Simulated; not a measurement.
# Pd2Pb4, ωPBEh: a self-consistent calculation at fixed positions

Program: an electronic-structure code (development build), plane waves with its own PAW datasets. The cell is strained, with displaced atoms. It was generated, and needn't be a real material.

## Input

Lengths are in Å, energies in eV and positions fractional. Keys for the starting density, mixing and convergence are left out.

```yaml
crystal:
  lattice:
    - [-3.392994, 3.424655, 2.982798]
    - [3.241462, -3.399753, 2.77554]
    - [3.54861, 3.555368, -2.953546]
  atoms:
    - { symbol: Pd, position: [0.240283, 0.240937, 0.007363] }
    - { symbol: Pd, position: [0.752051, 0.754787, 0.999319] }
    - { symbol: Pb, position: [0.652912, 0.154685, 0.823216] }
    - { symbol: Pb, position: [0.151926, 0.334534, 0.495655] }
    - { symbol: Pb, position: [0.336728, 0.826311, 0.173975] }
    - { symbol: Pb, position: [0.843426, 0.66961, 0.495041] }
kpoints:
  mp_grid: { grid: [2, 3, 2], shift: [0, 0, 0] }
magnetization:
  spin_polarized: false
scf:
  occupations: { method: fermi_dirac }
hamiltonian:
  pseudopotentials: { kind: paw }
  xc: wpbeh
basis:
  ecutwfc: 420
```

## Result

The hybrid ran on the mesh above. Its free energy and density were then corrected to a 4×4×4 mesh, by adding the change that a PBE run showed between the two meshes.

- Free energy: -61538.5897 eV per cell, -10256.4316 eV per atom (its zero depends on the PAW datasets)
- Valence electrons: 92
- k-points at the start of the run: 8
- Spin: not polarised

Electrons near each atom are the smooth valence density's integral over a sphere (radii in Å: Pd 1.40, Pb 1.40). The spheres may overlap, only waves up to 11 Å⁻¹ are summed, and the values aren't ionic charges.

| Atom | Electrons |
|---|---|
| Pd 1 | 17.36 |
| Pd 2 | 17.36 |
| Pb 3 | 12.02 |
| Pb 4 | 12.03 |
| Pb 5 | 12.03 |
| Pb 6 | 12.03 |

Long-wave Fourier components of the smooth valence density, as the integral over the cell of the density times exp(-iG·r), in electrons:

| h k l | d, Å | Re | Im |
|---|---|---|---|
| 0 0 1 | 4.975 | 18.7 | -1.19 |
| 1 -1 0 | 4.754 | 18.2 | 1.15 |
| 1 0 -1 | 4.505 | 0.47 | 0.50 |
| 1 0 0 | 4.460 | 1.48 | -0.17 |
| 0 1 -1 | 4.415 | 1.20 | -0.90 |
| 0 1 0 | 4.276 | 1.61 | 0.76 |
| 1 -1 1 | 3.487 | 11.4 | -0.56 |
| 1 -1 -1 | 3.389 | 10.2 | 1.12 |
| 1 1 -1 | 2.876 | 6.03 | -0.51 |
| 0 1 -2 | 2.788 | -18.4 | 0.02 |
| 1 0 -2 | 2.783 | 23.5 | -0.01 |
| 1 0 1 | 2.752 | -20.9 | -0.89 |
| 2 -1 0 | 2.728 | 21.7 | 0.62 |
| 2 -1 -1 | 2.714 | -18.3 | -0.09 |

This state isn't known to be the ground state.
